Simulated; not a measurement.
# SnS4Ti2Hg, r2SCAN: a self-consistent calculation at fixed positions

Program: an electronic-structure code (development build), plane waves with its own PAW datasets. The cell is a known structure type with other elements put in, at an estimated volume. It was generated, and needn't be a real material.

## Input

Lengths are in Å, energies in eV and positions fractional. Keys for the starting density, mixing and convergence are left out.

```yaml
crystal:
  lattice:
    - [0.0, 5.66664426, 0.0]
    - [5.66664426, 0.0, 0.0]
    - [2.83332213, 2.83332213, -5.55012766]
  atoms:
    - { symbol: Sn, position: [0.5, 0.5, 0.0] }
    - { symbol: S, position: [0.3973, 0.3973, 0.7236] }
    - { symbol: S, position: [0.6027, 0.1209, 0.2764] }
    - { symbol: S, position: [0.8791, 0.8791, 0.7236] }
    - { symbol: S, position: [0.1209, 0.6027, 0.2764] }
    - { symbol: Ti, position: [0.75, 0.25, 0.5] }
    - { symbol: Ti, position: [0.25, 0.75, 0.5] }
    - { symbol: Hg, position: [0.0, 0.0, 0.0] }
kpoints:
  mp_grid: { grid: [4, 4, 3], shift: [0.5, 0.5, 0.5] }
magnetization:
  spin_polarized: true
scf:
  occupations: { method: fermi_dirac }
hamiltonian:
  pseudopotentials: { kind: paw }
  xc: r2scan
basis:
  ecutwfc: 500
```

## Result

- Free energy: -28502.4065 eV per cell, -3562.8008 eV per atom (its zero depends on the PAW datasets)
- Energy extrapolated to zero smearing: -28502.3110 eV per cell
- Valence electrons: 82
- k-points at the start of the run: 16
- Spin: collinear
- Total spin moment of the cell: about 3.3 μB

Electrons near each atom are the smooth valence density's integral over a sphere (radii in Å: Sn 1.40, S 1.32, Ti 1.40, Hg 1.40). The spheres may overlap, only waves up to 11 Å⁻¹ are summed, and the values aren't ionic charges. The spin moments are the program's own, from other spheres that don't overlap.

| Atom | Electrons | Spin moment, μB |
|---|---|---|
| Sn 1 | 12.40 | 0.00 |
| S 2 | 5.55 | -0.03 |
| S 3 | 5.55 | -0.03 |
| S 4 | 5.56 | -0.03 |
| S 5 | 5.55 | -0.03 |
| Ti 6 | 11.09 | 1.10 |
| Ti 7 | 11.09 | 1.10 |
| Hg 8 | 18.65 | 0.05 |

Long-wave Fourier components of the smooth valence density, as its integral over the cell times exp(-iG·r), in electrons:

| h k l | d, Å | Re | Im |
|---|---|---|---|
| 0 0 1 | 5.550 | 5.33 | 0.00 |
| 0 1 0 | 5.047 | 4.88 | 0.00 |
| 0 1 1 | 5.047 | 4.88 | 0.00 |
| 1 0 0 | 5.047 | 4.88 | 0.00 |
| 1 0 1 | 5.047 | 4.88 | 0.00 |
| 1 1 1 | 4.007 | 7.55 | 0.00 |
| 1 -1 0 | 4.007 | 7.54 | 0.00 |
| 1 1 0 | 3.249 | 37.4 | 11.9 |
| 1 1 2 | 3.249 | 37.4 | -11.9 |
| 1 -1 1 | 3.249 | 37.4 | 11.9 |
| 1 -1 -1 | 3.249 | 37.4 | -11.9 |
| 0 1 2 | 3.098 | 5.08 | 0.00 |
| 0 1 -1 | 3.098 | 5.07 | 0.00 |
| 1 0 2 | 3.098 | 5.08 | 0.00 |

This state isn't known to be the ground state.
